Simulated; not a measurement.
# Ge4N4O2, r2SCAN: a self-consistent calculation at fixed positions

Program: an electronic-structure code (development build), plane waves with its own PAW datasets. The cell is disordered. It was generated, and needn't be a real material.

## Input

Lengths are in Å, energies in eV and positions fractional. Keys for the starting density, mixing and convergence are left out.

```yaml
crystal:
  lattice:
    - [5.759712, -0.046932, -0.95763]
    - [0.155414, 4.686543, 0.4051]
    - [0.050545, 0.668478, 5.012184]
  atoms:
    - { symbol: Ge, position: [0.016958, 0.125951, 0.759822] }
    - { symbol: Ge, position: [0.550358, 0.434154, 0.026711] }
    - { symbol: Ge, position: [0.877597, 0.003317, 0.252211] }
    - { symbol: Ge, position: [0.573206, 0.662273, 0.495944] }
    - { symbol: "N", position: [0.892489, 0.477256, 0.339718] }
    - { symbol: "N", position: [0.155942, 0.58107, 0.016646] }
    - { symbol: "N", position: [0.408519, 0.923836, 0.794208] }
    - { symbol: "N", position: [0.323572, 0.014065, 0.149303] }
    - { symbol: O, position: [0.212663, 0.26414, 0.38007] }
    - { symbol: O, position: [0.183355, 0.673454, 0.402948] }
kpoints:
  mp_grid: { grid: [3, 4, 4], shift: [0.5, 0.5, 0.0] }
magnetization:
  spin_polarized: false
scf:
  occupations: { method: cold, width: 0.0638 }
  lower_state_search: "off"
hamiltonian:
  pseudopotentials: { kind: paw }
  xc: r2scan
basis:
  ecutwfc: 500
```

## Result

- Free energy: -19863.5279 eV per cell, -1986.3528 eV per atom (its zero depends on the PAW datasets)
- Energy extrapolated to zero smearing: -19863.5280 eV per cell
- Valence electrons: 88
- k-points at the start of the run: 24
- Spin: not polarised

Electrons near each atom are the smooth valence density's integral over a sphere (radii in Å: Ge 1.40, N 1.02, O 0.95). The spheres may overlap, only waves up to 11 Å⁻¹ are summed, and the values aren't ionic charges.

| Atom | Electrons |
|---|---|
| Ge 1 | 12.55 |
| Ge 2 | 12.65 |
| Ge 3 | 12.72 |
| Ge 4 | 12.65 |
| N 5 | 4.49 |
| N 6 | 4.25 |
| N 7 | 4.34 |
| N 8 | 4.37 |
| O 9 | 5.39 |
| O 10 | 5.41 |

Long-wave Fourier components of the smooth valence density, as the integral over the cell of the density times exp(-iG·r), in electrons:

| h k l | d, Å | Re | Im |
|---|---|---|---|
| 1 0 0 | 5.764 | 2.06 | -1.16 |
| 0 0 1 | 4.872 | -2.20 | -12.3 |
| 0 1 0 | 4.589 | 0.27 | -0.84 |
| 1 0 -1 | 4.054 | -8.42 | -0.01 |
| 0 1 1 | 3.785 | 4.04 | -7.49 |
| 1 1 0 | 3.672 | 17.3 | -13.0 |
| 1 -1 0 | 3.513 | 20.2 | 10.3 |
| 1 0 1 | 3.458 | 0.73 | -2.74 |
| 1 -1 -1 | 3.298 | -0.70 | -11.7 |
| 1 1 1 | 3.045 | 23.5 | 10.2 |
| 0 1 -1 | 3.023 | -3.24 | -13.7 |
| 2 0 0 | 2.882 | 14.9 | -4.93 |
| 1 1 -1 | 2.832 | -4.80 | 8.86 |
| 2 0 -1 | 2.675 | -3.34 | -10.1 |

This state isn't known to be the ground state.
